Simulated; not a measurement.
# Be9O9, r2SCAN +U: a self-consistent calculation at fixed positions

Program: an electronic-structure code (development build), plane waves with its own PAW datasets. The cell is a slab in vacuum. It was generated, and needn't be a real material.

## Input

Lengths are in Å, energies in eV and positions fractional. Keys for the starting density, mixing and convergence are left out.

```yaml
crystal:
  lattice:
    - [8.13112352, 0.0, 0.0]
    - [-4.06556176, 7.04175953, 0.0]
    - [0.0, 0.0, 12.0]
  atoms:
    - { symbol: Be, position: [0.017176294, 0.008588147, 0.5] }
    - { symbol: Be, position: [0.0, 0.333333333, 0.5] }
    - { symbol: Be, position: [0.0, 0.666666667, 0.5] }
    - { symbol: Be, position: [0.333333333, 0.0, 0.5] }
    - { symbol: Be, position: [0.333333333, 0.333333333, 0.5] }
    - { symbol: Be, position: [0.333333333, 0.666666667, 0.5] }
    - { symbol: Be, position: [0.65807852, 0.008588147, 0.5] }
    - { symbol: Be, position: [0.666666667, 0.333333333, 0.5] }
    - { symbol: Be, position: [0.65807852, 0.649490373, 0.5] }
    - { symbol: O, position: [0.111111111, 0.222222222, 0.5] }
    - { symbol: O, position: [0.111111111, 0.555555556, 0.5] }
    - { symbol: O, position: [0.111111111, 0.888888889, 0.5] }
    - { symbol: O, position: [0.444444444, 0.222222222, 0.5] }
    - { symbol: O, position: [0.444444444, 0.555555556, 0.5] }
    - { symbol: O, position: [0.444444444, 0.888888889, 0.5] }
    - { symbol: O, position: [0.777777778, 0.222222222, 0.5] }
    - { symbol: O, position: [0.777777778, 0.555555556, 0.5] }
    - { symbol: O, position: [0.777777778, 0.888888889, 0.5], spin: 1.0 }
kpoints:
  mp_grid: { grid: [3, 3, 1], shift: [0.0, 0.0, 0.0] }
magnetization:
  spin_polarized: true
scf:
  occupations: { method: fermi_dirac, width: 0.0281 }
hamiltonian:
  pseudopotentials: { kind: paw }
  xc: r2scan
  hubbard:
    projectors: all-electron-ortho-atomic
    sites: [{ species: O, l: p, u_eff: 7.16 }]
basis:
  ecutwfc: 500
total_charge: 1
```

## Result

- Free energy: -5967.2071 eV per cell, -331.5115 eV per atom (its zero depends on the PAW datasets)
- Energy extrapolated to zero smearing: -5967.2071 eV per cell
- Valence electrons: 71
- k-points at the start of the run: 3
- Spin: collinear
- Total spin moment of the cell: about -1.0 μB

Electrons near each atom are the smooth valence density's integral over a sphere (radii in Å: Be 1.31, O 0.95). The spheres may overlap, only waves up to 11 Å⁻¹ are summed, and the values aren't ionic charges. The spin moments are the program's own, from other spheres that don't overlap.

| Atom | Electrons | Spin moment, μB |
|---|---|---|
| Be 1 | 4.43 | 0.00 |
| Be 2 | 4.36 | 0.00 |
| Be 3 | 4.36 | 0.00 |
| Be 4 | 4.36 | 0.00 |
| Be 5 | 4.36 | 0.00 |
| Be 6 | 4.36 | 0.00 |
| Be 7 | 4.43 | 0.00 |
| Be 8 | 4.36 | 0.00 |
| Be 9 | 4.43 | 0.00 |
| O 10 | 6.02 | 0.00 |
| O 11 | 5.99 | 0.00 |
| O 12 | 6.02 | 0.00 |
| O 13 | 6.00 | 0.00 |
| O 14 | 6.02 | 0.00 |
| O 15 | 6.02 | 0.00 |
| O 16 | 6.02 | 0.00 |
| O 17 | 6.02 | 0.00 |
| O 18 | 5.58 | -0.71 |

Long-wave Fourier components of the smooth valence density, as its integral over the cell times exp(-iG·r), in electrons:

| h k l | d, Å | Re | Im |
|---|---|---|---|
| 0 0 1 | 12.000 | -69.0 | 0.00 |
| 0 1 0 | 7.042 | -0.49 | -0.51 |
| 1 0 0 | 7.042 | -0.20 | -0.68 |
| 1 -1 0 | 7.042 | -0.49 | -0.51 |
| 0 1 1 | 6.073 | 0.44 | 0.47 |
| 0 1 -1 | 6.073 | 0.44 | 0.47 |
| 1 0 1 | 6.073 | 0.19 | 0.62 |
| 1 0 -1 | 6.073 | 0.19 | 0.62 |
| 1 -1 1 | 6.073 | 0.44 | 0.47 |
| 1 -1 -1 | 6.073 | 0.44 | 0.47 |
| 0 0 2 | 6.000 | 63.4 | 0.00 |
| 0 1 2 | 4.567 | -0.33 | -0.37 |
| 0 1 -2 | 4.567 | -0.33 | -0.37 |
| 1 0 2 | 4.567 | -0.15 | -0.47 |

This state isn't known to be the ground state.
